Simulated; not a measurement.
# NiRh2Se4Ir, r2SCAN: a self-consistent calculation at fixed positions

Program: an electronic-structure code (development build), plane waves with its own PAW datasets. The cell is a crystal's, with a point defect. It was generated, and needn't be a real material.

## Input

Lengths are in Å, energies in eV and positions fractional. Keys for the starting density, mixing and convergence are left out.

```yaml
crystal:
  lattice:
    - [-0.043507, 3.84478, 0.056517]
    - [6.571348, -0.0749, 0.178194]
    - [-3.239429, 1.873401, -5.700492]
  atoms:
    - { symbol: Ni, position: [0.984957, 0.010695, 0.991055] }
    - { symbol: Rh, position: [0.238549, 0.708158, 0.466476] }
    - { symbol: Rh, position: [0.724014, 0.294691, 0.549056] }
    - { symbol: Se, position: [0.342991, 0.996529, 0.278078] }
    - { symbol: Se, position: [0.614387, 0.016387, 0.723263] }
    - { symbol: Se, position: [0.899705, 0.481427, 0.241152] }
    - { symbol: Se, position: [0.118609, 0.54109, 0.755145] }
    - { symbol: Ir, position: [0.469779, 0.454321, 0.951026] }
kpoints:
  mp_grid: { grid: [5, 3, 3], shift: [0.0, 0.5, 0.0] }
magnetization:
  spin_polarized: false
scf:
  occupations: { method: cold, width: 0.1013 }
  lower_state_search: "off"
hamiltonian:
  pseudopotentials: { kind: paw }
  xc: r2scan
total_charge: -2
basis:
  ecutwfc: 500
```

## Result

- Free energy: -52506.6090 eV per cell, -6563.3261 eV per atom (its zero depends on the PAW datasets)
- Energy extrapolated to zero smearing: -52506.6088 eV per cell
- Valence electrons: 135
- k-points at the start of the run: 23
- Spin: not polarised

Electrons near each atom are the smooth valence density's integral over a sphere (radii in Å: Ni 1.38, Rh 1.40, Se 1.40, Ir 1.40). The spheres may overlap, only waves up to 11 Å⁻¹ are summed, and the values aren't ionic charges.

| Atom | Electrons |
|---|---|
| Ni 1 | 17.50 |
| Rh 2 | 16.61 |
| Rh 3 | 16.80 |
| Se 4 | 15.16 |
| Se 5 | 15.36 |
| Se 6 | 15.55 |
| Se 7 | 15.57 |
| Ir 8 | 16.47 |

Long-wave Fourier components of the smooth valence density, as its integral over the cell times exp(-iG·r), in electrons:

| h k l | d, Å | Re | Im |
|---|---|---|---|
| 0 1 -1 | 5.716 | -0.33 | -1.81 |
| 0 1 0 | 5.640 | -4.83 | -4.31 |
| 0 0 1 | 5.638 | -1.86 | 6.71 |
| 1 0 0 | 3.672 | 4.90 | -4.22 |
| 1 0 1 | 3.604 | 0.09 | -6.41 |
| 1 -1 1 | 3.351 | 22.8 | 4.70 |
| 0 2 -1 | 3.286 | 32.5 | 2.54 |
| 1 1 0 | 3.285 | 17.7 | 8.42 |
| 0 1 -2 | 3.285 | 11.0 | 0.04 |
| 0 1 1 | 3.241 | 9.17 | -6.46 |
| 1 -1 0 | 2.904 | -30.2 | -4.17 |
| 1 1 -1 | 2.881 | 36.5 | -2.44 |
| 0 2 -2 | 2.858 | -36.7 | -0.69 |
| 1 -1 2 | 2.857 | 37.1 | 11.6 |

This state isn't known to be the ground state.
